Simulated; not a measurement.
# Y2Cl2Mo2O8, PBE: a self-consistent calculation at fixed positions

Program: an electronic-structure code (development build), plane waves with its own PAW datasets. The cell is strained, with displaced atoms. It was generated, and needn't be a real material.

## Input

Lengths are in Å, energies in eV and positions fractional. Keys for the starting density, mixing and convergence are left out.

```yaml
crystal:
  lattice:
    - [5.154235, 3.649674, -0.009131]
    - [5.147376, -3.639974, 0.023547]
    - [2.020032, 0.031442, -6.58722]
  atoms:
    - { symbol: "Y", position: [0.221381, 0.22463, 0.892457] }
    - { symbol: "Y", position: [0.779721, 0.780263, 0.10953] }
    - { symbol: Cl, position: [0.013728, 0.00036, 0.22952] }
    - { symbol: Cl, position: [0.997111, 0.980602, 0.753863] }
    - { symbol: Mo, position: [0.366095, 0.348832, 0.262184] }
    - { symbol: Mo, position: [0.641366, 0.641682, 0.733059] }
    - { symbol: O, position: [0.304695, 0.292882, 0.53164] }
    - { symbol: O, position: [0.689336, 0.716514, 0.469739] }
    - { symbol: O, position: [0.470387, 0.450144, 0.790901] }
    - { symbol: O, position: [0.53858, 0.549518, 0.199796] }
    - { symbol: O, position: [0.516958, 0.887124, 0.852956] }
    - { symbol: O, position: [0.116412, 0.486584, 0.155957] }
    - { symbol: O, position: [0.479424, 0.112687, 0.160798] }
    - { symbol: O, position: [0.882885, 0.506806, 0.84462] }
kpoints:
  mp_grid: { grid: [3, 3, 3], shift: [0.5, 0.5, 0.0] }
magnetization:
  spin_polarized: false
scf:
  occupations: { method: fermi_dirac }
  lower_state_search: "off"
hamiltonian:
  pseudopotentials: { kind: paw }
  xc: pbe
basis:
  ecutwfc: 420
```

## Result

- Free energy: -24322.7572 eV per cell, -1737.3398 eV per atom (its zero depends on the PAW datasets)
- Energy extrapolated to zero smearing: -24322.7572 eV per cell
- Valence electrons: 112
- k-points at the start of the run: 14
- Spin: not polarised

Electrons near each atom are the smooth valence density's integral over a sphere (radii in Å: Y 1.40, Cl 1.28, Mo 1.40, O 0.95). The spheres may overlap, only waves up to 11 Å⁻¹ are summed, and the values aren't ionic charges.

| Atom | Electrons |
|---|---|
| Y 1 | 8.76 |
| Y 2 | 8.77 |
| Cl 3 | 6.26 |
| Cl 4 | 6.23 |
| Mo 5 | 14.57 |
| Mo 6 | 14.44 |
| O 7 | 5.71 |
| O 8 | 5.75 |
| O 9 | 5.71 |
| O 10 | 5.68 |
| O 11 | 5.77 |
| O 12 | 5.78 |
| O 13 | 5.91 |
| O 14 | 5.80 |

Long-wave Fourier components of the smooth valence density, as its integral over the cell times exp(-iG·r), in electrons:

| h k l | d, Å | Re | Im |
|---|---|---|---|
| 0 0 1 | 6.590 | 17.4 | -0.19 |
| 0 1 0 | 5.862 | -15.1 | 0.12 |
| 1 0 0 | 5.858 | -17.6 | 0.04 |
| 1 1 0 | 4.927 | -25.0 | 0.05 |
| 1 0 1 | 4.833 | -6.40 | 0.33 |
| 0 1 1 | 4.794 | -6.54 | -1.03 |
| 1 1 1 | 4.650 | 18.0 | 0.45 |
| 0 1 -1 | 4.058 | 10.2 | 0.75 |
| 1 0 -1 | 4.031 | 12.3 | -0.59 |
| 1 -1 0 | 3.645 | 45.2 | -1.34 |
| 1 1 -1 | 3.488 | -28.3 | -0.95 |
| 0 0 2 | 3.295 | -27.5 | -1.57 |
| 1 1 2 | 3.205 | -4.13 | -1.66 |
| 1 -1 1 | 3.202 | -5.64 | -0.06 |

This state isn't known to be the ground state.
